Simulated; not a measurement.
# CeSb, a composed functional: a self-consistent calculation at fixed positions

Program: an electronic-structure code (development build), plane waves with its own PAW datasets. The cell is a known structure type with other elements put in, at an estimated volume. It was generated, and needn't be a real material.

## Input

Lengths are in Å, energies in eV and positions fractional. Keys for the starting density, mixing and convergence are left out.

```yaml
crystal:
  lattice:
    - [0.0, 3.157438, 3.157438]
    - [3.157438, 0.0, 3.157438]
    - [3.157438, 3.157438, 0.0]
  atoms:
    - { symbol: Ce, position: [0.0, 0.0, 0.0] }
    - { symbol: Sb, position: [0.5, 0.5, 0.5] }
kpoints:
  mp_grid: { grid: [5, 5, 5], shift: [0.0, 0.0, 0.0] }
magnetization:
  spin_polarized: false
scf:
  occupations: { method: fermi_dirac, width: 0.0706 }
  lower_state_search: standard
hamiltonian:
  pseudopotentials: { kind: paw }
  xc: { exchange: r2scan, correlation: pbe }
basis:
  ecutwfc: 500
```

## Result

- Free energy: -13090.1710 eV per cell, -6545.0855 eV per atom (its zero depends on the PAW datasets)
- Energy extrapolated to zero smearing: -13090.1148 eV per cell
- Valence electrons: 27
- k-points at the start of the run: 10
- Spin: not polarised

Electrons near each atom are the smooth valence density's integral over a sphere (radii in Å: Ce 1.40, Sb 1.40). The spheres may overlap, only waves up to 11 Å⁻¹ are summed, and the values aren't ionic charges.

| Atom | Electrons |
|---|---|
| Ce 1 | 9.26 |
| Sb 2 | 13.32 |

Long-wave Fourier components of the smooth valence density, as its integral over the cell times exp(-iG·r), in electrons:

| h k l | d, Å | Re | Im |
|---|---|---|---|
| 0 0 1 | 3.646 | -4.39 | 0.00 |
| 0 1 0 | 3.646 | -4.39 | 0.00 |
| 1 0 0 | 3.646 | -4.39 | 0.00 |
| 1 1 1 | 3.646 | -4.39 | 0.00 |
| 0 1 1 | 3.157 | 14.2 | 0.00 |
| 1 0 1 | 3.157 | 14.2 | 0.00 |
| 1 1 0 | 3.157 | 14.2 | 0.00 |
| 0 1 -1 | 2.233 | 8.90 | 0.00 |
| 1 0 -1 | 2.233 | 8.90 | 0.00 |
| 1 1 2 | 2.233 | 8.90 | 0.00 |
| 1 2 1 | 2.233 | 8.90 | 0.00 |
| 1 -1 0 | 2.233 | 8.90 | 0.00 |
| 2 1 1 | 2.233 | 8.90 | 0.00 |
| 0 1 2 | 1.904 | -4.22 | 0.00 |

This state isn't known to be the ground state.
